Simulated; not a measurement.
# Ho2H4, PBE +U: a self-consistent calculation at fixed positions

Program: an electronic-structure code (development build), plane waves with its own PAW datasets. The cell is strained, with displaced atoms. It was generated, and needn't be a real material. It carries a charge of -2 e.

## Input

Lengths are in Å, energies in eV and positions fractional. Keys for the starting density, mixing and convergence are left out.

```yaml
crystal:
  lattice:
    - [-2.616163, 5.079547, 2.560855]
    - [2.592912, -0.00917, 2.555945]
    - [2.583529, 2.52335, 0.000213]
  atoms:
    - { symbol: Ho, position: [0.988657, 0.976479, 0.007933], spin: 4.0 }
    - { symbol: Ho, position: [0.505451, 0.51044, 0.9713], spin: -4.0 }
    - { symbol: H, position: [0.115759, 0.367571, 0.258951], spin: 0.0 }
    - { symbol: H, position: [0.623328, 0.868734, 0.253731], spin: 0.0 }
    - { symbol: H, position: [0.373878, 0.150149, 0.735925], spin: 0.0 }
    - { symbol: H, position: [0.873842, 0.634512, 0.729693], spin: 0.0 }
kpoints:
  mp_grid: { grid: [3, 6, 6], shift: [0.5, 0.0, 0.0] }
magnetization:
  spin_polarized: true
scf:
  occupations: { method: gaussian, width: 0.0572 }
hamiltonian:
  pseudopotentials: { kind: paw }
  xc: pbe
  hubbard:
    projectors: all-electron-ortho-atomic
    sites: [{ species: Ho, l: f, u_eff: 4.7 }]
total_charge: -2
basis:
  ecutwfc: 420
```

## Result

- Free energy: -22679.6998 eV per cell, -3779.9500 eV per atom (its zero depends on the PAW datasets)
- Energy extrapolated to zero smearing: -22679.6985 eV per cell
- Valence electrons: 48
- k-points at the start of the run: 56
- Spin: collinear
- Total spin moment of the cell: about 0.0 μB

Electrons near each atom are the smooth valence density's integral over a sphere (radii in Å: Ho 1.40, H 0.66). The spheres may overlap, only waves up to 11 Å⁻¹ are summed, and the values aren't ionic charges. The spin moments are the program's own, from other spheres that don't overlap.

| Atom | Electrons | Spin moment, μB |
|---|---|---|
| Ho 1 | 19.45 | 3.00 |
| Ho 2 | 19.45 | -3.00 |
| H 3 | 0.73 | 0.00 |
| H 4 | 0.74 | 0.00 |
| H 5 | 0.73 | 0.00 |
| H 6 | 0.74 | 0.00 |

Long-wave Fourier components of the smooth valence density, as the integral over the cell of the density times exp(-iG·r), in electrons:

| h k l | d, Å | Re | Im |
|---|---|---|---|
| 1 0 0 | 5.935 | 0.00 | 1.99 |
| 0 1 1 | 3.110 | 0.11 | -0.29 |
| 0 1 0 | 3.086 | -0.17 | 2.92 |
| 1 0 1 | 3.058 | 0.14 | -1.77 |
| 2 0 0 | 2.967 | 27.0 | 1.00 |
| 1 -1 0 | 2.964 | 27.3 | -0.60 |
| 1 1 1 | 2.950 | 26.7 | 3.36 |
| 0 0 1 | 2.949 | 26.5 | 1.74 |
| 1 -1 -1 | 2.594 | 21.8 | -2.22 |
| 1 1 0 | 2.557 | 21.4 | 1.47 |
| 2 0 1 | 2.534 | 21.4 | 2.27 |
| 2 -1 0 | 2.360 | -0.07 | -0.04 |
| 1 0 -1 | 2.359 | 0.12 | 3.77 |
| 2 1 1 | 2.336 | -0.28 | 2.23 |

This state isn't known to be the ground state. An open f shell has many self-consistent states, and a run often ends in a higher one.
